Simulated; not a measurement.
# Ni2S2Cd, B3LYP: a self-consistent calculation at fixed positions

Program: an electronic-structure code (development build), plane waves with its own PAW datasets. The cell is a known structure type with other elements put in, at an estimated volume. It was generated, and needn't be a real material.

## Input

Lengths are in Å, energies in eV and positions fractional. Keys for the starting density, mixing and convergence are left out.

```yaml
crystal:
  lattice:
    - [0.0, 3.685488, 0.0]
    - [3.685488, 0.0, 0.0]
    - [1.842744, 1.842744, -6.205654]
  atoms:
    - { symbol: Ni, position: [0.75, 0.25, 0.5], spin: 2.0 }
    - { symbol: Ni, position: [0.25, 0.75, 0.5], spin: 2.0 }
    - { symbol: S, position: [0.36, 0.36, 0.28] }
    - { symbol: S, position: [0.64, 0.64, 0.72] }
    - { symbol: Cd, position: [0.0, 0.0, 0.0] }
kpoints:
  mp_grid: { grid: [5, 5, 3], shift: [0, 0, 0] }
magnetization:
  spin_polarized: true
scf:
  occupations: { method: fermi_dirac }
hamiltonian:
  pseudopotentials: { kind: paw }
  xc: b3lyp
basis:
  ecutwfc: 420
```

## Result

- Free energy: -21773.6974 eV per cell, -4354.7395 eV per atom (its zero depends on the PAW datasets)
- Energy extrapolated to zero smearing: -21773.6839 eV per cell
- Valence electrons: 68
- k-points at the start of the run: 24
- Spin: collinear
- Total spin moment of the cell: about 2.3 μB

Electrons near each atom are the smooth valence density's integral over a sphere (radii in Å: Ni 1.38, S 1.32, Cd 1.40). The spheres may overlap, only waves up to 11 Å⁻¹ are summed, and the values aren't ionic charges. The spin moments are the program's own, from other spheres that don't overlap.

| Atom | Electrons | Spin moment, μB |
|---|---|---|
| Ni 1 | 17.94 | 1.00 |
| Ni 2 | 17.94 | 1.00 |
| S 3 | 5.50 | 0.16 |
| S 4 | 5.50 | 0.16 |
| Cd 5 | 18.45 | -0.07 |

Long-wave Fourier components of the smooth valence density, as its integral over the cell times exp(-iG·r), in electrons:

| h k l | d, Å | Re | Im |
|---|---|---|---|
| 0 0 1 | 6.206 | -17.3 | 0.00 |
| 0 1 0 | 3.533 | 10.5 | 0.00 |
| 0 1 1 | 3.533 | 10.5 | 0.00 |
| 1 0 0 | 3.533 | 10.5 | 0.00 |
| 1 0 1 | 3.533 | 10.5 | 0.00 |
| 0 0 2 | 3.103 | 36.2 | 0.00 |
| 0 1 2 | 2.752 | 16.5 | 0.03 |
| 0 1 -1 | 2.752 | 16.5 | 0.03 |
| 1 0 2 | 2.752 | 16.5 | 0.03 |
| 1 0 -1 | 2.752 | 16.5 | 0.03 |
| 1 1 1 | 2.606 | -9.18 | 0.02 |
| 1 -1 0 | 2.606 | -9.25 | 0.00 |
| 1 1 0 | 2.403 | 34.8 | -0.01 |
| 1 1 2 | 2.403 | 34.8 | -0.01 |

This state isn't known to be the ground state.
